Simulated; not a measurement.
# Se2Na2Cu2, RPBE: a self-consistent calculation at fixed positions

Program: an electronic-structure code (development build), plane waves with its own PAW datasets. The cell is strained, with displaced atoms. It was generated, and needn't be a real material.

## Input

Lengths are in Å, energies in eV and positions fractional. Keys for the starting density, mixing and convergence are left out.

```yaml
crystal:
  lattice:
    - [4.098218, 0.00582, -0.004944]
    - [0.00582, 4.101811, -0.005079]
    - [-0.008225, -0.008449, 6.801698]
  atoms:
    - { symbol: Se, position: [0.253369, 0.253351, 0.710418] }
    - { symbol: Se, position: [0.713674, 0.74297, 0.319037] }
    - { symbol: Na, position: [0.272961, 0.266926, 0.184606] }
    - { symbol: Na, position: [0.779783, 0.76957, 0.835369] }
    - { symbol: Cu, position: [0.724181, 0.21909, 0.469924], spin: 1, spin_axis: [-0.78958, 0.45036, -0.41682] }
    - { symbol: Cu, position: [0.176947, 0.778256, 0.544096], spin: 1, spin_axis: [-0.51587, -0.58056, 0.62995] }
kpoints:
  mp_grid: { grid: [5, 5, 3], shift: [0.5, 0.5, 0.0] }
magnetization:
  noncollinear: true
  spin_orbit: false
scf:
  occupations: { method: fermi_dirac }
hamiltonian:
  pseudopotentials: { kind: paw }
  xc: rpbe
basis:
  ecutwfc: 420
```

## Result

- Free energy: -27191.8082 eV per cell, -4531.9680 eV per atom (its zero depends on the PAW datasets)
- Energy extrapolated to zero smearing: -27191.8080 eV per cell
- Valence electrons: 88
- k-points at the start of the run: 38
- Spin: spinor wavefunctions, with every site's spin moment under 0.01 μB

Electrons near each atom are the smooth valence density's integral over a sphere (radii in Å: Se 1.40, Na 1.40, Cu 1.40). The spheres may overlap, only waves up to 11 Å⁻¹ are summed, and the values aren't ionic charges.

| Atom | Electrons |
|---|---|
| Se 1 | 15.23 |
| Se 2 | 15.31 |
| Na 3 | 8.33 |
| Na 4 | 8.33 |
| Cu 5 | 18.79 |
| Cu 6 | 18.74 |

Long-wave Fourier components of the smooth valence density, as the integral over the cell of the density times exp(-iG·r), in electrons:

| h k l | d, Å | Re | Im |
|---|---|---|---|
| 0 0 1 | 6.802 | -37.2 | 1.99 |
| 0 1 0 | 4.102 | 5.33 | 0.01 |
| 1 0 0 | 4.098 | 1.73 | 1.09 |
| 0 1 -1 | 3.516 | -8.20 | -2.91 |
| 1 0 -1 | 3.514 | -19.3 | -9.52 |
| 0 1 1 | 3.509 | -2.17 | 0.82 |
| 1 0 1 | 3.506 | 13.9 | 3.79 |
| 0 0 2 | 3.401 | 1.08 | 2.01 |
| 1 1 0 | 2.903 | -6.29 | 10.2 |
| 1 -1 0 | 2.895 | 8.35 | -6.82 |
| 1 1 -1 | 2.674 | -21.2 | -6.48 |
| 1 1 1 | 2.667 | -27.7 | -5.08 |
| 1 -1 1 | 2.664 | 27.4 | 6.33 |
| 1 -1 -1 | 2.664 | 19.2 | 6.40 |

This state isn't known to be the ground state.
